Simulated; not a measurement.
# Hg3Sr3F6, a composed functional: a self-consistent calculation at fixed positions

Program: an electronic-structure code (development build), plane waves with its own PAW datasets. The cell is a known structure type with other elements put in, then strained and with its atoms displaced. It was generated, and needn't be a real material.

## Input

Lengths are in Å, energies in eV and positions fractional. Keys for the starting density, mixing and convergence are left out.

```yaml
crystal:
  lattice:
    - [4.025102, -0.014219, -0.026359]
    - [-2.024865, 3.402464, 0.016743]
    - [-0.130591, 0.020386, 19.667493]
  atoms:
    - { symbol: Hg, position: [0.381775, 0.978132, 0.666444] }
    - { symbol: Hg, position: [0.043029, 0.377987, 0.336624] }
    - { symbol: Hg, position: [0.594289, 0.591097, 0.008492] }
    - { symbol: Sr, position: [0.368977, 0.98818, 0.169458] }
    - { symbol: Sr, position: [0.980127, 0.35717, 0.839256] }
    - { symbol: Sr, position: [0.66274, 0.611043, 0.487191] }
    - { symbol: F, position: [0.655736, 0.663149, 0.101451] }
    - { symbol: F, position: [0.415322, 0.986689, 0.773692] }
    - { symbol: F, position: [0.011827, 0.367822, 0.441436] }
    - { symbol: F, position: [0.61075, 0.634076, 0.897979] }
    - { symbol: F, position: [0.059333, 0.396975, 0.236529] }
    - { symbol: F, position: [0.367951, 0.050471, 0.571468] }
kpoints:
  mp_grid: { grid: [5, 5, 1], shift: [0.0, 0.0, 0.5] }
magnetization:
  spin_polarized: false
scf:
  occupations: { method: gaussian, width: 0.0415 }
  lower_state_search: "off"
hamiltonian:
  pseudopotentials: { kind: paw }
  xc: { exchange: r2scan, correlation: pbesol }
basis:
  ecutwfc: 500
```

## Result

- Free energy: -57083.8767 eV per cell, -4756.9897 eV per atom (its zero depends on the PAW datasets)
- Energy extrapolated to zero smearing: -57083.8747 eV per cell
- Valence electrons: 132
- k-points at the start of the run: 13
- Spin: not polarised

Electrons near each atom are the smooth valence density's integral over a sphere (radii in Å: Hg 1.40, Sr 1.40, F 0.96). The spheres may overlap, only waves up to 11 Å⁻¹ are summed, and the values aren't ionic charges.

| Atom | Electrons |
|---|---|
| Hg 1 | 18.82 |
| Hg 2 | 18.80 |
| Hg 3 | 18.92 |
| Sr 4 | 7.97 |
| Sr 5 | 7.99 |
| Sr 6 | 8.02 |
| F 7 | 6.88 |
| F 8 | 6.78 |
| F 9 | 6.83 |
| F 10 | 6.77 |
| F 11 | 6.82 |
| F 12 | 6.83 |

Long-wave Fourier components of the smooth valence density, as its integral over the cell times exp(-iG·r), in electrons:

| h k l | d, Å | Re | Im |
|---|---|---|---|
| 0 0 1 | 19.666 | -0.18 | -1.41 |
| 0 0 2 | 9.833 | 0.83 | 0.44 |
| 0 0 3 | 6.555 | 16.6 | -3.54 |
| 0 0 4 | 4.917 | -2.53 | -1.23 |
| 0 0 5 | 3.933 | 0.77 | -8.56 |
| 1 -1 0 | 3.473 | -10.1 | 5.07 |
| 1 0 0 | 3.451 | -15.1 | -5.35 |
| 1 -1 -1 | 3.428 | 6.47 | 7.61 |
| 1 -1 1 | 3.413 | 49.5 | -5.91 |
| 1 0 -1 | 3.405 | -22.7 | 45.4 |
| 0 1 0 | 3.395 | -14.2 | -0.45 |
| 1 0 1 | 3.394 | -13.0 | -7.96 |
| 0 1 1 | 3.347 | -24.3 | 46.1 |
| 0 1 -1 | 3.345 | -5.03 | -8.48 |

This state isn't known to be the ground state.
